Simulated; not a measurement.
# NaN2Rh, a composed functional: a self-consistent calculation at fixed positions

Program: an electronic-structure code (development build), plane waves with its own PAW datasets. The cell is a known structure type with other elements put in, at an estimated volume. It was generated, and needn't be a real material.

## Input

Lengths are in Å, energies in eV and positions fractional. Keys for the starting density, mixing and convergence are left out.

```yaml
crystal:
  lattice:
    - [3.1091977, 0.0, 0.0]
    - [-1.55459835, 2.69264631, 0.0]
    - [0.0, -1.79509389, 5.19604672]
  atoms:
    - { symbol: Na, position: [0.0, 0.0, 0.0] }
    - { symbol: "N", position: [0.234, 0.468, 0.702] }
    - { symbol: "N", position: [0.766, 0.532, 0.298] }
    - { symbol: Rh, position: [0.5, 0.0, 0.5] }
kpoints:
  mp_grid: { grid: [7, 7, 4], shift: [0.0, 0.5, 0.5] }
magnetization:
  spin_polarized: false
scf:
  occupations: { method: fermi_dirac }
  lower_state_search: "off"
hamiltonian:
  pseudopotentials: { kind: paw }
  xc: { exchange: r2scan, correlation: pbesol }
basis:
  ecutwfc: 500
```

## Result

- Free energy: -8684.1885 eV per cell, -2171.0471 eV per atom (its zero depends on the PAW datasets)
- Energy extrapolated to zero smearing: -8684.1343 eV per cell
- Valence electrons: 36
- k-points at the start of the run: 56
- Spin: not polarised

Electrons near each atom are the smooth valence density's integral over a sphere (radii in Å: Na 1.40, N 1.02, Rh 1.40). The spheres may overlap, only waves up to 11 Å⁻¹ are summed, and the values aren't ionic charges.

| Atom | Electrons |
|---|---|
| Na 1 | 8.60 |
| N 2 | 4.83 |
| N 3 | 4.83 |
| Rh 4 | 16.66 |

Long-wave Fourier components of the smooth valence density, as its integral over the cell times exp(-iG·r), in electrons:

| h k l | d, Å | Re | Im |
|---|---|---|---|
| 0 0 1 | 5.196 | -8.91 | 0.00 |
| 0 1 -1 | 2.653 | -2.55 | 0.00 |
| 1 0 0 | 2.653 | -2.55 | 0.00 |
| 1 -1 0 | 2.653 | -2.55 | 0.00 |
| 0 0 2 | 2.598 | 10.5 | 0.00 |
| 0 1 0 | 2.545 | 9.56 | 0.00 |
| 1 0 -1 | 2.545 | 9.56 | 0.00 |
| 1 -1 1 | 2.545 | 9.56 | 0.00 |
| 0 1 -2 | 2.215 | 17.9 | 0.00 |
| 1 0 1 | 2.215 | 17.9 | 0.00 |
| 1 -1 -1 | 2.215 | 17.9 | 0.00 |
| 0 1 1 | 2.038 | 0.53 | 0.00 |
| 1 0 -2 | 2.038 | 0.53 | 0.00 |
| 1 -1 2 | 2.038 | 0.53 | 0.00 |

This state isn't known to be the ground state.
